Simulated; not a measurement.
# CaSe, r2SCAN with spin-orbit coupling: a self-consistent calculation at fixed positions

Program: an electronic-structure code (development build), plane waves with its own PAW datasets. The cell matches entry 1010880 of the Crystallography Open Database, at 1.035 times its volume per atom.

## Input

Lengths are in Å, energies in eV and positions fractional. Keys for the starting density, mixing and convergence are left out.

```yaml
crystal:
  lattice:
    - [0.0, 2.989832, 2.989832]
    - [2.989832, 0.0, 2.989832]
    - [2.989832, 2.989832, 0.0]
  atoms:
    - { symbol: Ca, position: [0.0, 0.0, 0.0] }
    - { symbol: Se, position: [0.5, 0.5, 0.5] }
kpoints:
  mp_grid: { grid: [5, 5, 5], shift: [0.0, 0.0, 0.0] }
magnetization:
  noncollinear: true
  spin_orbit: true
scf:
  occupations: { method: fermi_dirac }
hamiltonian:
  pseudopotentials: { kind: paw_fr }
  xc: r2scan
basis:
  ecutwfc: 500
```

## Result

- Free energy: -7300.5727 eV per cell, -3650.2863 eV per atom (its zero depends on the PAW datasets)
- Energy extrapolated to zero smearing: -7300.5727 eV per cell
- Valence electrons: 26
- k-points at the start of the run: 10
- Spin: spinor wavefunctions, with every site's spin moment under 0.01 μB

Electrons near each atom are the smooth valence density's integral over a sphere (radii in Å: Ca 1.40, Se 1.40). The spheres may overlap, only waves up to 11 Å⁻¹ are summed, and the values aren't ionic charges.

| Atom | Electrons |
|---|---|
| Ca 1 | 8.37 |
| Se 2 | 15.20 |

Long-wave Fourier components of the smooth valence density, as its integral over the cell times exp(-iG·r), in electrons:

| h k l | d, Å | Re | Im |
|---|---|---|---|
| 0 0 1 | 3.452 | -5.75 | 0.00 |
| 0 1 0 | 3.452 | -5.75 | 0.00 |
| 1 0 0 | 3.452 | -5.75 | 0.00 |
| 1 1 1 | 3.452 | -5.75 | 0.00 |
| 0 1 1 | 2.990 | 16.5 | 0.00 |
| 1 0 1 | 2.990 | 16.5 | 0.00 |
| 1 1 0 | 2.990 | 16.5 | 0.00 |
| 0 1 -1 | 2.114 | 12.0 | 0.00 |
| 1 0 -1 | 2.114 | 12.0 | 0.00 |
| 1 1 2 | 2.114 | 12.0 | 0.00 |
| 1 -1 0 | 2.114 | 12.0 | 0.00 |
| 1 2 1 | 2.114 | 12.0 | 0.00 |
| 2 1 1 | 2.114 | 12.0 | 0.00 |
| 1 1 -1 | 1.803 | -3.86 | 0.00 |

This state isn't known to be the ground state.
